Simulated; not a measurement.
# LaCo2B2, PBE: a self-consistent calculation at fixed positions

Program: an electronic-structure code (development build), plane waves with its own PAW datasets. The cell is strained, with displaced atoms. It was generated, and needn't be a real material.

## Input

Lengths are in Å, energies in eV and positions fractional. Keys for the starting density, mixing and convergence are left out.

```yaml
crystal:
  lattice:
    - [0.001042, 3.538491, 0.007958]
    - [3.544277, 0.001042, 0.043022]
    - [1.711888, 1.758526, -4.985711]
  atoms:
    - { symbol: La, position: [0.03495, 0.98132, 0.004854] }
    - { symbol: Co, position: [0.777842, 0.24705, 0.504639] }
    - { symbol: Co, position: [0.24711, 0.742625, 0.497753] }
    - { symbol: B, position: [0.380285, 0.367702, 0.26299] }
    - { symbol: B, position: [0.639255, 0.658873, 0.74637] }
kpoints:
  mp_grid: { grid: [5, 5, 4], shift: [0.5, 0.0, 0.0] }
magnetization:
  spin_polarized: false
scf:
  occupations: { method: fermi_dirac }
  lower_state_search: "off"
hamiltonian:
  pseudopotentials: { kind: paw }
  xc: pbe
basis:
  ecutwfc: 420
```

## Result

- Free energy: -16815.4051 eV per cell, -3363.0810 eV per atom (its zero depends on the PAW datasets)
- Energy extrapolated to zero smearing: -16815.3536 eV per cell
- Valence electrons: 51
- k-points at the start of the run: 51
- Spin: not polarised

Electrons near each atom are the smooth valence density's integral over a sphere (radii in Å: La 1.40, Co 1.39, B 1.15). The spheres may overlap, only waves up to 11 Å⁻¹ are summed, and the values aren't ionic charges.

| Atom | Electrons |
|---|---|
| La 1 | 8.43 |
| Co 2 | 17.19 |
| Co 3 | 17.19 |
| B 4 | 2.83 |
| B 5 | 2.81 |

Long-wave Fourier components of the smooth valence density, as its integral over the cell times exp(-iG·r), in electrons:

| h k l | d, Å | Re | Im |
|---|---|---|---|
| 0 0 1 | 5.010 | -23.1 | 0.01 |
| 0 1 0 | 3.366 | 2.49 | 0.74 |
| 1 0 0 | 3.341 | 5.03 | -1.13 |
| 1 0 1 | 3.332 | -0.71 | -0.73 |
| 0 1 1 | 3.316 | 3.26 | 0.73 |
| 0 0 2 | 2.505 | 23.3 | -0.38 |
| 1 1 1 | 2.505 | -17.7 | 0.47 |
| 1 -1 0 | 2.503 | -17.8 | 1.65 |
| 0 1 -1 | 2.461 | 3.98 | 0.29 |
| 1 0 -1 | 2.434 | 2.24 | -0.41 |
| 1 0 2 | 2.424 | 6.89 | -1.16 |
| 0 1 2 | 2.402 | 2.41 | -0.06 |
| 1 1 0 | 2.259 | 22.8 | -1.14 |
| 1 -1 1 | 2.252 | 22.5 | -3.22 |

This state isn't known to be the ground state.
